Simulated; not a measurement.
# GaNb4S8, BLYP: a self-consistent calculation at fixed positions

Program: an electronic-structure code (development build), plane waves with its own PAW datasets. The cell matches entry 4100183 of the Crystallography Open Database, at 0.966 times its volume per atom.

## Input

Lengths are in Å, energies in eV and positions fractional. Keys for the starting density, mixing and convergence are left out.

```yaml
crystal:
  lattice:
    - [0.0, 4.93527087, 4.93527087]
    - [4.93527087, 0.0, 4.93527087]
    - [4.93527087, 4.93527087, 0.0]
  atoms:
    - { symbol: Ga, position: [0.0, 0.0, 0.0] }
    - { symbol: Nb, position: [0.60535, 0.60535, 0.60535] }
    - { symbol: Nb, position: [0.18395, 0.60535, 0.60535] }
    - { symbol: Nb, position: [0.60535, 0.60535, 0.18395] }
    - { symbol: Nb, position: [0.60535, 0.18395, 0.60535] }
    - { symbol: S, position: [0.36717, 0.36717, 0.36717] }
    - { symbol: S, position: [0.89849, 0.36717, 0.36717] }
    - { symbol: S, position: [0.36717, 0.36717, 0.89849] }
    - { symbol: S, position: [0.36717, 0.89849, 0.36717] }
    - { symbol: S, position: [0.86705, 0.86705, 0.86705] }
    - { symbol: S, position: [0.39885, 0.86705, 0.86705] }
    - { symbol: S, position: [0.86705, 0.86705, 0.39885] }
    - { symbol: S, position: [0.86705, 0.39885, 0.86705] }
kpoints:
  mp_grid: { grid: [3, 3, 3], shift: [0.0, 0.0, 0.0] }
magnetization:
  spin_polarized: true
scf:
  occupations: { method: cold, width: 0.0274 }
hamiltonian:
  pseudopotentials: { kind: paw }
  xc: blyp
basis:
  ecutwfc: 420
```

## Result

- Free energy: -29318.8345 eV per cell, -2255.2950 eV per atom (its zero depends on the PAW datasets)
- Energy extrapolated to zero smearing: -29318.8344 eV per cell
- Valence electrons: 113
- k-points at the start of the run: 4
- Spin: collinear
- Total spin moment of the cell: about 0.4 μB

Electrons near each atom are the smooth valence density's integral over a sphere (radii in Å: Ga 1.40, Nb 1.40, S 1.32). The spheres may overlap, only waves up to 11 Å⁻¹ are summed, and the values aren't ionic charges. The spin moments are the program's own, from other spheres that don't overlap.

| Atom | Electrons | Spin moment, μB |
|---|---|---|
| Ga 1 | 12.34 | 0.00 |
| Nb 2 | 11.60 | 0.06 |
| Nb 3 | 11.60 | 0.06 |
| Nb 4 | 11.60 | 0.06 |
| Nb 5 | 11.60 | 0.06 |
| S 6 | 5.60 | 0.00 |
| S 7 | 5.60 | 0.00 |
| S 8 | 5.60 | 0.00 |
| S 9 | 5.60 | 0.00 |
| S 10 | 5.53 | 0.00 |
| S 11 | 5.53 | 0.00 |
| S 12 | 5.53 | 0.00 |
| S 13 | 5.53 | 0.00 |

Long-wave Fourier components of the smooth valence density, as its integral over the cell times exp(-iG·r), in electrons:

| h k l | d, Å | Re | Im |
|---|---|---|---|
| 0 0 1 | 5.699 | -9.42 | 9.74 |
| 0 1 0 | 5.699 | -9.42 | 9.74 |
| 1 0 0 | 5.699 | -9.42 | 9.74 |
| 1 1 1 | 5.699 | -9.42 | -9.74 |
| 0 1 1 | 4.935 | 17.3 | 0.00 |
| 1 0 1 | 4.935 | 17.3 | 0.00 |
| 1 1 0 | 4.935 | 17.3 | 0.00 |
| 1 2 1 | 3.490 | 11.8 | 0.00 |
| 2 1 1 | 3.490 | 11.8 | 0.00 |
| 0 1 -1 | 3.490 | 11.8 | 0.00 |
| 1 0 -1 | 3.490 | 11.8 | 0.00 |
| 1 1 2 | 3.490 | 11.8 | 0.00 |
| 1 -1 0 | 3.490 | 11.8 | 0.00 |
| 0 1 2 | 2.976 | 15.6 | 9.32 |

This state isn't known to be the ground state.
